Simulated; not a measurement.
# F8Sc2Li2, a composed functional: a self-consistent calculation at fixed positions

Program: an electronic-structure code (development build), plane waves with its own PAW datasets. The cell matches entry 1535796 of the Crystallography Open Database, at 1.044 times its volume per atom.

## Input

Lengths are in Å, energies in eV and positions fractional. Keys for the starting density, mixing and convergence are left out.

```yaml
crystal:
  lattice:
    - [0.0, 5.052461, 0.0]
    - [5.052461, 0.0, 0.0]
    - [2.526231, 2.526231, -5.110182]
  atoms:
    - { symbol: F, position: [0.119, 0.3324, 0.914] }
    - { symbol: F, position: [0.8324, 0.967, 0.414] }
    - { symbol: F, position: [0.467, 0.7536, 0.914] }
    - { symbol: F, position: [0.2536, 0.619, 0.414] }
    - { symbol: F, position: [0.881, 0.6676, 0.086] }
    - { symbol: F, position: [0.1676, 0.033, 0.586] }
    - { symbol: F, position: [0.533, 0.2464, 0.086] }
    - { symbol: F, position: [0.7464, 0.381, 0.586] }
    - { symbol: Sc, position: [0.875, 0.625, 0.75] }
    - { symbol: Sc, position: [0.125, 0.375, 0.25] }
    - { symbol: Li, position: [0.375, 0.125, 0.75] }
    - { symbol: Li, position: [0.625, 0.875, 0.25] }
kpoints:
  mp_grid: { grid: [4, 4, 4], shift: [0.0, 0.0, 0.0] }
magnetization:
  spin_polarized: false
scf:
  occupations: { method: fermi_dirac }
  lower_state_search: "off"
hamiltonian:
  pseudopotentials: { kind: paw }
  xc: { exchange: r2scan, correlation: pbesol }
basis:
  ecutwfc: 500
```

## Result

- Free energy: -11213.4069 eV per cell, -934.4506 eV per atom (its zero depends on the PAW datasets)
- Energy extrapolated to zero smearing: -11213.4069 eV per cell
- Valence electrons: 84
- k-points at the start of the run: 14
- Spin: not polarised

Electrons near each atom are the smooth valence density's integral over a sphere (radii in Å: F 0.96, Sc 1.40, Li 1.40). The spheres may overlap, only waves up to 11 Å⁻¹ are summed, and the values aren't ionic charges.

| Atom | Electrons |
|---|---|
| F 1 | 6.79 |
| F 2 | 6.79 |
| F 3 | 6.79 |
| F 4 | 6.79 |
| F 5 | 6.79 |
| F 6 | 6.79 |
| F 7 | 6.79 |
| F 8 | 6.79 |
| Sc 9 | 9.58 |
| Sc 10 | 9.58 |
| Li 11 | 3.71 |
| Li 12 | 3.71 |

Long-wave Fourier components of the smooth valence density, as its integral over the cell times exp(-iG·r), in electrons:

| h k l | d, Å | Re | Im |
|---|---|---|---|
| 0 1 0 | 4.529 | -11.0 | 0.00 |
| 0 1 1 | 4.529 | -11.0 | 0.00 |
| 1 0 0 | 4.529 | 11.0 | 0.00 |
| 1 0 1 | 4.529 | -11.0 | 0.00 |
| 1 1 0 | 2.928 | -13.2 | 0.00 |
| 1 1 2 | 2.928 | 13.2 | 0.00 |
| 1 -1 1 | 2.928 | 13.2 | 0.00 |
| 1 -1 -1 | 2.928 | -13.2 | 0.00 |
| 0 1 2 | 2.825 | -5.07 | 0.00 |
| 0 1 -1 | 2.825 | -5.07 | 0.00 |
| 1 0 2 | 2.825 | 5.07 | 0.00 |
| 1 0 -1 | 2.825 | -5.07 | 0.00 |
| 0 0 2 | 2.555 | 4.75 | 0.00 |
| 0 2 1 | 2.526 | -15.0 | 0.00 |

This state isn't known to be the ground state.
